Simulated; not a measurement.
# Sn2C2N6H2, r2SCAN: a self-consistent calculation at fixed positions

Program: an electronic-structure code (development build), plane waves with its own PAW datasets. The cell is a known structure type with other elements put in, then strained and with its atoms displaced. It was generated, and needn't be a real material.

## Input

Lengths are in Å, energies in eV and positions fractional. Keys for the starting density, mixing and convergence are left out.

```yaml
crystal:
  lattice:
    - [4.604689, -0.022269, 3.952866]
    - [3.478212, -5.857637, 0.046694]
    - [2.326155, 0.007609, -3.898197]
  atoms:
    - { symbol: Sn, position: [0.748601, 0.293844, 0.821979] }
    - { symbol: Sn, position: [0.031632, 0.723853, 0.603887] }
    - { symbol: C, position: [0.367364, 0.28901, 0.236858] }
    - { symbol: C, position: [0.63178, 0.743463, 0.023959] }
    - { symbol: "N", position: [0.578538, 0.164543, 0.198548] }
    - { symbol: "N", position: [0.728687, 0.842299, 0.816426] }
    - { symbol: "N", position: [0.163465, 0.435716, 0.986102] }
    - { symbol: "N", position: [0.592778, 0.54934, 0.918151] }
    - { symbol: "N", position: [0.395869, 0.387228, 0.450598] }
    - { symbol: "N", position: [0.776939, 0.6308, 0.354879] }
    - { symbol: H, position: [0.263127, 0.145904, 0.367079] }
    - { symbol: H, position: [0.399635, 0.871614, 0.008247] }
kpoints:
  mp_grid: { grid: [4, 3, 4], shift: [0.5, 0.0, 0.5] }
magnetization:
  spin_polarized: false
scf:
  occupations: { method: gaussian, width: 0.0426 }
  lower_state_search: "off"
hamiltonian:
  pseudopotentials: { kind: paw }
  xc: r2scan
basis:
  ecutwfc: 500
```

## Result

- Free energy: -14904.4363 eV per cell, -1242.0364 eV per atom (its zero depends on the PAW datasets)
- Energy extrapolated to zero smearing: -14904.4313 eV per cell
- Valence electrons: 68
- k-points at the start of the run: 24
- Spin: not polarised

Electrons near each atom are the smooth valence density's integral over a sphere (radii in Å: Sn 1.40, C 1.06, N 1.02, H 0.66). The spheres may overlap, only waves up to 11 Å⁻¹ are summed, and the values aren't ionic charges.

| Atom | Electrons |
|---|---|
| Sn 1 | 12.48 |
| Sn 2 | 12.27 |
| C 3 | 5.58 |
| C 4 | 4.71 |
| N 5 | 5.04 |
| N 6 | 4.94 |
| N 7 | 5.10 |
| N 8 | 4.89 |
| N 9 | 5.00 |
| N 10 | 4.87 |
| H 11 | 0.54 |
| H 12 | 0.64 |

Long-wave Fourier components of the smooth valence density, as its integral over the cell times exp(-iG·r), in electrons:

| h k l | d, Å | Re | Im |
|---|---|---|---|
| 0 1 0 | 5.850 | -15.1 | 0.22 |
| 1 1 0 | 5.340 | -1.40 | 14.8 |
| 1 0 0 | 5.309 | -2.83 | 14.6 |
| 0 0 1 | 4.181 | 3.81 | 9.24 |
| 0 1 1 | 4.175 | -6.10 | -10.5 |
| 1 0 -1 | 3.916 | 0.38 | -1.46 |
| 1 1 1 | 3.321 | 1.67 | -0.68 |
| 1 2 0 | 3.277 | -2.07 | -10.7 |
| 1 1 -1 | 3.264 | -0.10 | -20.2 |
| 1 -1 0 | 3.256 | 0.43 | -10.1 |
| 1 -1 -1 | 3.245 | -2.23 | 19.7 |
| 2 1 0 | 2.990 | 7.75 | 10.7 |
| 0 1 -1 | 2.943 | 3.56 | -4.99 |
| 0 2 1 | 2.937 | -3.76 | -1.94 |

This state isn't known to be the ground state.
